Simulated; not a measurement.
# Ba2O6MnW, r2SCAN: a self-consistent calculation at fixed positions

Program: an electronic-structure code (development build), plane waves with its own PAW datasets. The cell is a slab in vacuum. It was generated, and needn't be a real material.

## Input

Lengths are in Å, energies in eV and positions fractional. Keys for the starting density, mixing and convergence are left out.

```yaml
crystal:
  lattice:
    - [5.73142, 0.0, 0.0]
    - [3.167324, 4.814998, 0.0]
    - [0.0, 0.0, 12.103741]
  atoms:
    - { symbol: Ba, position: [0.357871, 0.372239, 0.140956] }
    - { symbol: Ba, position: [0.047725, 0.044727, 0.345963] }
    - { symbol: O, position: [0.883864, 0.357312, 0.139232] }
    - { symbol: O, position: [0.395333, 0.863418, 0.139721] }
    - { symbol: O, position: [0.530564, 0.054294, 0.34035] }
    - { symbol: O, position: [0.065935, 0.518916, 0.340663] }
    - { symbol: O, position: [0.535537, 0.549517, 0.32919] }
    - { symbol: O, position: [0.863687, 0.877395, 0.137655] }
    - { symbol: Mn, position: [0.061975, 0.033194, 0.058161] }
    - { symbol: W, position: [0.709147, 0.694098, 0.232285] }
kpoints:
  mp_grid: { grid: [4, 4, 1], shift: [0.0, 0.5, 0.0] }
magnetization:
  spin_polarized: false
scf:
  occupations: { method: fermi_dirac }
  lower_state_search: "off"
hamiltonian:
  pseudopotentials: { kind: paw }
  xc: r2scan
basis:
  ecutwfc: 500
```

## Result

- Free energy: -29643.5657 eV per cell, -2964.3566 eV per atom (its zero depends on the PAW datasets)
- Energy extrapolated to zero smearing: -29643.4502 eV per cell
- Valence electrons: 85
- k-points at the start of the run: 8
- Spin: not polarised

Electrons near each atom are the smooth valence density's integral over a sphere (radii in Å: Ba 1.40, O 0.95, Mn 1.40, W 1.40). The spheres may overlap, only waves up to 11 Å⁻¹ are summed, and the values aren't ionic charges.

| Atom | Electrons |
|---|---|
| Ba 1 | 7.40 |
| Ba 2 | 7.35 |
| O 3 | 5.77 |
| O 4 | 5.81 |
| O 5 | 5.51 |
| O 6 | 5.52 |
| O 7 | 5.62 |
| O 8 | 5.69 |
| Mn 9 | 14.85 |
| W 10 | 12.78 |

Long-wave Fourier components of the smooth valence density, as the integral over the cell of the density times exp(-iG·r), in electrons:

| h k l | d, Å | Re | Im |
|---|---|---|---|
| 0 0 1 | 12.104 | 17.7 | -62.1 |
| 0 0 2 | 6.052 | -16.3 | -13.3 |
| 1 1 0 | 5.059 | 1.24 | -13.0 |
| 0 1 0 | 4.815 | 9.00 | 5.10 |
| 1 0 0 | 4.788 | 8.66 | 3.09 |
| 1 1 1 | 4.668 | -0.08 | -1.75 |
| 1 1 -1 | 4.668 | 16.3 | -11.8 |
| 0 1 1 | 4.474 | 17.5 | -1.59 |
| 0 1 -1 | 4.474 | 3.62 | -0.16 |
| 1 0 1 | 4.453 | 16.2 | -3.12 |
| 1 0 -1 | 4.453 | 3.71 | -1.38 |
| 0 0 3 | 4.035 | 4.91 | -14.6 |
| 1 1 2 | 3.881 | 8.64 | -4.06 |
| 1 1 -2 | 3.881 | 19.8 | 4.72 |

This state isn't known to be the ground state. Spin polarisation was switched off, and a magnetic state may lie much lower.
